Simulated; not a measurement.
# Si, PBE: a self-consistent calculation at fixed positions

Program: an electronic-structure code (development build), plane waves with its own PAW datasets. The system is an isolated atom, molecule or cluster in a periodic box.

## Input

Lengths are in Å, energies in eV and positions fractional. Keys for the starting density, mixing and convergence are left out.

```yaml
crystal:
  lattice:
    - [5.884431, 0.0, 0.0]
    - [0.0, 6.953074, 0.0]
    - [0.0, 0.0, 5.625167]
  atoms:
    - { symbol: Si, position: [0.080696, 0.970994, 0.670296] }
kpoints:
  mp_grid: { grid: [1, 1, 1], shift: [0.0, 0.0, 0.0] }
magnetization:
  spin_polarized: false
scf:
  occupations: { method: fermi_dirac }
  lower_state_search: "off"
hamiltonian:
  pseudopotentials: { kind: paw }
  xc: pbe
basis:
  ecutwfc: 420
```

## Result

- Free energy: -630.6111 eV per cell, -630.6111 eV per atom (its zero depends on the PAW datasets)
- Energy extrapolated to zero smearing: -630.4262 eV per cell
- Valence electrons: 4
- k-points at the start of the run: 1
- Spin: not polarised

Electrons near each atom are the smooth valence density's integral over a sphere (radii in Å: Si 1.40). The spheres may overlap, only waves up to 11 Å⁻¹ are summed, and the values aren't ionic charges.

| Atom | Electrons |
|---|---|
| Si 1 | 2.56 |

Long-wave Fourier components of the smooth valence density, as its integral over the cell times exp(-iG·r), in electrons:

| h k l | d, Å | Re | Im |
|---|---|---|---|
| 0 1 0 | 6.953 | 2.93 | 0.54 |
| 1 0 0 | 5.884 | 2.42 | -1.35 |
| 0 0 1 | 5.625 | -1.31 | 2.39 |
| 1 1 0 | 4.492 | 1.98 | -0.67 |
| 1 -1 0 | 4.492 | 1.61 | -1.33 |
| 0 1 1 | 4.373 | -1.30 | 1.60 |
| 0 1 -1 | 4.373 | -0.64 | -1.95 |
| 1 0 1 | 4.066 | 0.01 | 1.92 |
| 1 0 -1 | 4.066 | -1.62 | -1.02 |
| 1 1 1 | 3.510 | -0.26 | 1.43 |
| 1 1 -1 | 3.510 | -1.07 | -0.99 |
| 1 -1 1 | 3.510 | 0.27 | 1.43 |
| 1 -1 -1 | 3.510 | -1.35 | -0.54 |
| 0 2 0 | 3.477 | 1.16 | 0.44 |

This state isn't known to be the ground state.
